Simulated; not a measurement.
# Na6P2S8, PBE: a self-consistent calculation at fixed positions

Program: an electronic-structure code (development build), plane waves with its own PAW datasets. The cell is strained, with displaced atoms. It was generated, and needn't be a real material.

## Input

Lengths are in Å, energies in eV and positions fractional. Keys for the starting density, mixing and convergence are left out.

```yaml
crystal:
  lattice:
    - [7.021042, -0.002497, 0.007127]
    - [-0.002497, 6.829079, 0.128022]
    - [0.007254, 0.130312, 6.980775]
  atoms:
    - { symbol: Na, position: [0.995765, 0.514458, 0.421695] }
    - { symbol: Na, position: [0.488672, 0.987572, 0.557189] }
    - { symbol: Na, position: [0.485451, 0.990525, 0.060162] }
    - { symbol: Na, position: [0.006683, 0.497336, 0.906011] }
    - { symbol: Na, position: [0.003581, 0.005151, 0.001094] }
    - { symbol: Na, position: [0.508213, 0.497781, 0.493163] }
    - { symbol: P, position: [0.98985, 0.017669, 0.498327] }
    - { symbol: P, position: [0.51078, 0.509229, 0.999427] }
    - { symbol: S, position: [0.312957, 0.336264, 0.154494] }
    - { symbol: S, position: [0.343199, 0.691833, 0.842137] }
    - { symbol: S, position: [0.683013, 0.653538, 0.17428] }
    - { symbol: S, position: [0.657247, 0.324825, 0.826212] }
    - { symbol: S, position: [0.80561, 0.163488, 0.329035] }
    - { symbol: S, position: [0.839463, 0.812575, 0.666076] }
    - { symbol: S, position: [0.191125, 0.836083, 0.337645] }
    - { symbol: S, position: [0.154879, 0.176748, 0.673537] }
kpoints:
  mp_grid: { grid: [3, 3, 3], shift: [0.0, 0.5, 0.0] }
magnetization:
  spin_polarized: false
scf:
  occupations: { method: fermi_dirac }
  lower_state_search: "off"
hamiltonian:
  pseudopotentials: { kind: paw }
  xc: pbe
basis:
  ecutwfc: 420
```

## Result

- Free energy: -17660.0253 eV per cell, -1103.7516 eV per atom (its zero depends on the PAW datasets)
- Energy extrapolated to zero smearing: -17660.0253 eV per cell
- Valence electrons: 112
- k-points at the start of the run: 14
- Spin: not polarised

Electrons near each atom are the smooth valence density's integral over a sphere (radii in Å: Na 1.40, P 1.39, S 1.32). The spheres may overlap, only waves up to 11 Å⁻¹ are summed, and the values aren't ionic charges.

| Atom | Electrons |
|---|---|
| Na 1 | 8.29 |
| Na 2 | 8.27 |
| Na 3 | 8.29 |
| Na 4 | 8.28 |
| Na 5 | 8.24 |
| Na 6 | 8.25 |
| P 7 | 5.46 |
| P 8 | 5.64 |
| S 9 | 5.43 |
| S 10 | 5.53 |
| S 11 | 5.53 |
| S 12 | 5.47 |
| S 13 | 5.51 |
| S 14 | 5.45 |
| S 15 | 5.36 |
| S 16 | 5.49 |

Long-wave Fourier components of the smooth valence density, as its integral over the cell times exp(-iG·r), in electrons:

| h k l | d, Å | Re | Im |
|---|---|---|---|
| 1 0 0 | 7.021 | -0.47 | -0.69 |
| 0 0 1 | 6.977 | -0.12 | 0.28 |
| 0 1 0 | 6.825 | -0.22 | 1.40 |
| 0 1 1 | 4.973 | 1.23 | -1.24 |
| 1 0 1 | 4.954 | 0.64 | -0.59 |
| 1 0 -1 | 4.944 | 0.00 | -3.36 |
| 1 -1 0 | 4.896 | -1.73 | -1.18 |
| 1 1 0 | 4.892 | -1.01 | -3.72 |
| 0 1 -1 | 4.790 | 0.74 | -0.65 |
| 1 1 1 | 4.060 | 0.64 | -1.48 |
| 1 -1 -1 | 4.056 | 1.46 | 1.52 |
| 1 -1 1 | 3.961 | 0.42 | 1.19 |
| 1 1 -1 | 3.953 | -0.16 | 0.16 |
| 2 0 0 | 3.510 | 31.4 | 0.76 |

This state isn't known to be the ground state.
